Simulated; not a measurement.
# Pb2F6Cs2, PBE: a self-consistent calculation at fixed positions

Program: an electronic-structure code (development build), plane waves with its own PAW datasets. The cell is a slab in vacuum. It was generated, and needn't be a real material.

## Input

Lengths are in Å, energies in eV and positions fractional. Keys for the starting density, mixing and convergence are left out.

```yaml
crystal:
  lattice:
    - [4.907262, 0.0, 0.0]
    - [-0.044609, 4.911389, 0.0]
    - [0.0, 0.0, 21.72679498]
  atoms:
    - { symbol: Pb, position: [0.003758, 0.003632, 0.33224527] }
    - { symbol: Pb, position: [0.994275, 0.01441, 0.55540648] }
    - { symbol: F, position: [0.507844, 0.007501, 0.33196802] }
    - { symbol: F, position: [0.494758, 0.020951, 0.55834885] }
    - { symbol: F, position: [0.99985, 0.499859, 0.33296323] }
    - { symbol: F, position: [0.986069, 0.517223, 0.55556194] }
    - { symbol: F, position: [0.001765, 0.009678, 0.44539962] }
    - { symbol: F, position: [0.98251, 0.031757, 0.66803199] }
    - { symbol: Cs, position: [0.499269, 0.503332, 0.44283307] }
    - { symbol: Cs, position: [0.488635, 0.518483, 0.66599909] }
kpoints:
  mp_grid: { grid: [4, 4, 1], shift: [0.5, 0.0, 0.0] }
magnetization:
  spin_polarized: false
scf:
  occupations: { method: fermi_dirac }
hamiltonian:
  pseudopotentials: { kind: paw }
  xc: pbe
basis:
  ecutwfc: 420
```

## Result

- Free energy: -40012.3099 eV per cell, -4001.2310 eV per atom (its zero depends on the PAW datasets)
- Energy extrapolated to zero smearing: -40012.3099 eV per cell
- Valence electrons: 88
- k-points at the start of the run: 8
- Spin: not polarised

Electrons near each atom are the smooth valence density's integral over a sphere (radii in Å: Pb 1.40, F 0.96, Cs 1.40). The spheres may overlap, only waves up to 11 Å⁻¹ are summed, and the values aren't ionic charges.

| Atom | Electrons |
|---|---|
| Pb 1 | 11.74 |
| Pb 2 | 11.81 |
| F 3 | 6.65 |
| F 4 | 6.66 |
| F 5 | 6.65 |
| F 6 | 6.66 |
| F 7 | 6.66 |
| F 8 | 6.63 |
| Cs 9 | 6.68 |
| Cs 10 | 6.67 |

Long-wave Fourier components of the smooth valence density, as its integral over the cell times exp(-iG·r), in electrons:

| h k l | d, Å | Re | Im |
|---|---|---|---|
| 0 0 1 | 21.727 | -62.4 | -6.33 |
| 0 0 2 | 10.863 | 10.6 | 2.34 |
| 0 0 3 | 7.242 | 20.4 | 10.8 |
| 0 0 4 | 5.432 | -12.0 | -21.6 |
| 0 1 0 | 4.911 | 22.6 | -2.60 |
| 1 0 0 | 4.907 | 22.8 | 1.05 |
| 0 1 1 | 4.790 | -15.6 | -2.77 |
| 0 1 -1 | 4.790 | -16.5 | 6.53 |
| 1 0 1 | 4.787 | -16.8 | -5.56 |
| 1 0 -1 | 4.787 | -15.8 | 3.98 |
| 0 1 2 | 4.475 | 1.97 | 1.26 |
| 0 1 -2 | 4.475 | 3.26 | -1.99 |
| 1 0 2 | 4.472 | 3.77 | 2.24 |
| 1 0 -2 | 4.472 | 2.32 | -1.75 |

This state isn't known to be the ground state.
